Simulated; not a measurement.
# ZnRu3N, a composed functional: a self-consistent calculation at fixed positions

Program: an electronic-structure code (development build), plane waves with its own PAW datasets. The cell is a known structure type with other elements put in, then strained and with its atoms displaced. It was generated, and needn't be a real material.

## Input

Lengths are in Å, energies in eV and positions fractional. Keys for the starting density, mixing and convergence are left out.

```yaml
crystal:
  lattice:
    - [3.785214, -0.008514, 0.043818]
    - [-0.008514, 3.763029, -0.006394]
    - [0.043818, -0.006394, 3.71931]
  atoms:
    - { symbol: Zn, position: [0.99631, 0.968806, 0.992091], spin: 0.0 }
    - { symbol: Ru, position: [0.986615, 0.491818, 0.503555], spin: 2.0 }
    - { symbol: Ru, position: [0.470501, 0.982501, 0.511544], spin: 2.0 }
    - { symbol: Ru, position: [0.496871, 0.512481, 0.009779], spin: 2.0 }
    - { symbol: "N", position: [0.47249, 0.516401, 0.514119], spin: 0.0 }
kpoints:
  mp_grid: { grid: [3, 3, 3], shift: [0, 0, 0] }
magnetization:
  spin_polarized: true
scf:
  occupations: { method: fermi_dirac }
hamiltonian:
  pseudopotentials: { kind: paw }
  xc:
    exchange: hjs_pbesol
    correlation: pbesol
    exx: { coeff: 0.18, omega: 0.245 }
basis:
  ecutwfc: 420
```

## Result

The hybrid ran on the mesh above. Its free energy and density were then corrected to a 5×5×5 mesh, by adding the change that a PBEsol run showed between the two meshes.

- Free energy: -21156.0570 eV per cell, -4231.2114 eV per atom (its zero depends on the PAW datasets)
- Valence electrons: 65
- k-points at the start of the run: 14
- Spin: collinear, with every site's spin moment under 0.01 μB

Electrons near each atom are the smooth valence density's integral over a sphere (radii in Å: Zn 1.40, Ru 1.40, N 1.02). The spheres may overlap, only waves up to 11 Å⁻¹ are summed, and the values aren't ionic charges.

| Atom | Electrons |
|---|---|
| Zn 1 | 11.94 |
| Ru 2 | 16.19 |
| Ru 3 | 16.32 |
| Ru 4 | 16.31 |
| N 5 | 5.96 |

Long-wave Fourier components of the smooth valence density, as its integral over the cell times exp(-iG·r), in electrons:

| h k l | d, Å | Re | Im |
|---|---|---|---|
| 1 0 0 | 3.784 | -5.52 | -1.82 |
| 0 1 0 | 3.763 | -5.89 | 3.84 |
| 0 0 1 | 3.719 | -5.62 | 1.18 |
| 1 0 1 | 2.684 | 2.10 | 1.64 |
| 1 -1 0 | 2.674 | 1.92 | -0.61 |
| 1 1 0 | 2.663 | 2.43 | -2.28 |
| 0 1 -1 | 2.649 | 2.22 | 0.29 |
| 0 1 1 | 2.641 | 1.99 | 2.45 |
| 1 0 -1 | 2.622 | 1.90 | 1.12 |
| 1 -1 1 | 2.191 | 24.4 | -0.99 |
| 1 1 1 | 2.179 | 23.8 | 3.29 |
| 1 -1 -1 | 2.152 | 23.7 | -0.02 |
| 1 1 -1 | 2.151 | 23.3 | 4.15 |
| 2 0 0 | 1.892 | 23.1 | 3.89 |

This state isn't known to be the ground state.
